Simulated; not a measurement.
# Li4Si2Ba2, a composed functional: a self-consistent calculation at fixed positions

Program: an electronic-structure code (development build), plane waves with its own PAW datasets. The cell is disordered. It was generated, and needn't be a real material.

## Input

Lengths are in Å, energies in eV and positions fractional. Keys for the starting density, mixing and convergence are left out.

```yaml
crystal:
  lattice:
    - [5.845101, -0.150088, -0.616035]
    - [-0.961346, 5.62968, 0.587281]
    - [-0.884544, -0.008179, 6.434312]
  atoms:
    - { symbol: Li, position: [0.312127, 0.391606, 0.868236] }
    - { symbol: Li, position: [0.843559, 0.513208, 0.888123] }
    - { symbol: Li, position: [0.045427, 0.964573, 0.082902] }
    - { symbol: Li, position: [0.453926, 0.629662, 0.223278] }
    - { symbol: Si, position: [0.915216, 0.901529, 0.644416] }
    - { symbol: Si, position: [0.544633, 0.050952, 0.033853] }
    - { symbol: Ba, position: [0.972236, 0.481079, 0.40404] }
    - { symbol: Ba, position: [0.417946, 0.062314, 0.534466] }
kpoints:
  mp_grid: { grid: [3, 3, 3], shift: [0.5, 0.0, 0.0] }
magnetization:
  spin_polarized: false
scf:
  occupations: { method: fermi_dirac }
  lower_state_search: "off"
hamiltonian:
  pseudopotentials: { kind: paw }
  xc: { exchange: { rpbe: 0.39, slater: 0.61 }, correlation: lda }
basis:
  ecutwfc: 420
```

## Result

- Free energy: -13816.4477 eV per cell, -1727.0560 eV per atom (its zero depends on the PAW datasets)
- Energy extrapolated to zero smearing: -13816.3613 eV per cell
- Valence electrons: 40
- k-points at the start of the run: 14
- Spin: not polarised

Electrons near each atom are the smooth valence density's integral over a sphere (radii in Å: Li 1.40, Si 1.40, Ba 1.40). The spheres may overlap, only waves up to 11 Å⁻¹ are summed, and the values aren't ionic charges.

| Atom | Electrons |
|---|---|
| Li 1 | 2.56 |
| Li 2 | 2.57 |
| Li 3 | 2.51 |
| Li 4 | 2.60 |
| Si 5 | 3.04 |
| Si 6 | 2.97 |
| Ba 7 | 7.43 |
| Ba 8 | 7.46 |

Long-wave Fourier components of the smooth valence density, as the integral over the cell of the density times exp(-iG·r), in electrons:

| h k l | d, Å | Re | Im |
|---|---|---|---|
| 0 0 1 | 6.287 | -6.04 | -1.04 |
| 1 0 0 | 5.616 | 0.89 | -1.55 |
| 0 1 0 | 5.605 | 1.14 | -1.73 |
| 1 0 -1 | 4.740 | -1.29 | 2.29 |
| 1 -1 0 | 4.380 | -5.41 | -5.14 |
| 0 1 1 | 4.357 | 0.78 | 4.08 |
| 1 -1 -1 | 4.066 | 3.63 | -0.20 |
| 0 1 -1 | 4.030 | -2.38 | -1.80 |
| 1 0 1 | 3.793 | -1.14 | 0.17 |
| 1 1 0 | 3.653 | -7.85 | -0.14 |
| 1 1 -1 | 3.294 | 8.98 | 3.03 |
| 1 -1 1 | 3.255 | 7.77 | 4.04 |
| 0 0 2 | 3.143 | 4.85 | 1.68 |
| 1 0 -2 | 3.044 | 1.24 | -3.99 |

This state isn't known to be the ground state.
